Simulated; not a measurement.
# Ni5Tb, PBE +U: a self-consistent calculation at fixed positions

Program: an electronic-structure code (development build), plane waves with its own PAW datasets. The cell is strained, with displaced atoms. It was generated, and needn't be a real material.

## Input

Lengths are in Å, energies in eV and positions fractional. Keys for the starting density, mixing and convergence are left out.

```yaml
crystal:
  lattice:
    - [5.023727, -0.030844, 0.047735]
    - [-2.538576, 4.434084, -0.074758]
    - [0.038683, -0.047621, 3.894076]
  atoms:
    - { symbol: Ni, position: [0.506427, 0.005324, 0.503454], spin: 2.0 }
    - { symbol: Ni, position: [0.501314, 0.491548, 0.505511], spin: -2.0 }
    - { symbol: Ni, position: [0.001497, 0.506521, 0.503678], spin: 2.0 }
    - { symbol: Ni, position: [0.324605, 0.666424, 0.002477], spin: -2.0 }
    - { symbol: Ni, position: [0.67344, 0.335565, 0.01104], spin: 2.0 }
    - { symbol: Tb, position: [0.003866, 0.002971, 0.989502], spin: -6.0 }
kpoints:
  mp_grid: { grid: [4, 4, 5], shift: [0.5, 0.5, 0.0] }
magnetization:
  spin_polarized: true
scf:
  occupations: { method: methfessel_paxton, width: 0.2014 }
hamiltonian:
  pseudopotentials: { kind: paw }
  xc: pbe
  hubbard:
    projectors: all-electron-ortho-atomic
    sites: [{ species: Tb, l: f, u_eff: 2.03 }]
basis:
  ecutwfc: 420
```

## Result

- Free energy: -39143.7701 eV per cell, -6523.9617 eV per atom (its zero depends on the PAW datasets)
- Energy extrapolated to zero smearing: -39143.7762 eV per cell
- Valence electrons: 109
- k-points at the start of the run: 40
- Spin: collinear
- Total spin moment of the cell: about -4.4 μB

Electrons near each atom are the smooth valence density's integral over a sphere (radii in Å: Ni 1.38, Tb 1.40). The spheres may overlap, only waves up to 11 Å⁻¹ are summed, and the values aren't ionic charges. The spin moments are the program's own, from other spheres that don't overlap.

| Atom | Electrons | Spin moment, μB |
|---|---|---|
| Ni 1 | 17.80 | 0.40 |
| Ni 2 | 17.79 | 0.45 |
| Ni 3 | 17.83 | 0.40 |
| Ni 4 | 17.80 | 0.32 |
| Ni 5 | 17.84 | 0.33 |
| Tb 6 | 16.75 | -6.03 |

Eigenvalues of the Hubbard occupation matrices (spin up; spin down):

- Tb 6 4f: 0.01 0.01 0.01 0.02 0.02 0.03 0.99; 1.00 1.00 1.00 1.00 1.00 1.00 1.00

Long-wave Fourier components of the smooth valence density, as its integral over the cell times exp(-iG·r), in electrons:

| h k l | d, Å | Re | Im |
|---|---|---|---|
| 0 1 0 | 4.418 | -17.0 | -0.89 |
| 1 -1 0 | 4.389 | -17.9 | -1.64 |
| 1 0 0 | 4.344 | -15.4 | 0.17 |
| 0 0 1 | 3.893 | -1.43 | 0.82 |
| 0 1 -1 | 2.955 | 11.7 | -0.33 |
| 1 -1 1 | 2.954 | 9.83 | 2.17 |
| 1 0 1 | 2.906 | 13.0 | -0.08 |
| 1 0 -1 | 2.892 | 11.6 | -1.71 |
| 0 1 1 | 2.887 | 10.3 | 1.35 |
| 1 -1 -1 | 2.872 | 10.7 | -0.26 |
| 1 -2 0 | 2.554 | 22.4 | 2.59 |
| 1 1 0 | 2.527 | 22.2 | 1.67 |
| 2 -1 0 | 2.511 | 22.0 | 0.17 |
| 0 2 0 | 2.209 | 31.3 | -0.67 |

This state isn't known to be the ground state. An open f shell has many self-consistent states, and a run often ends in a higher one.
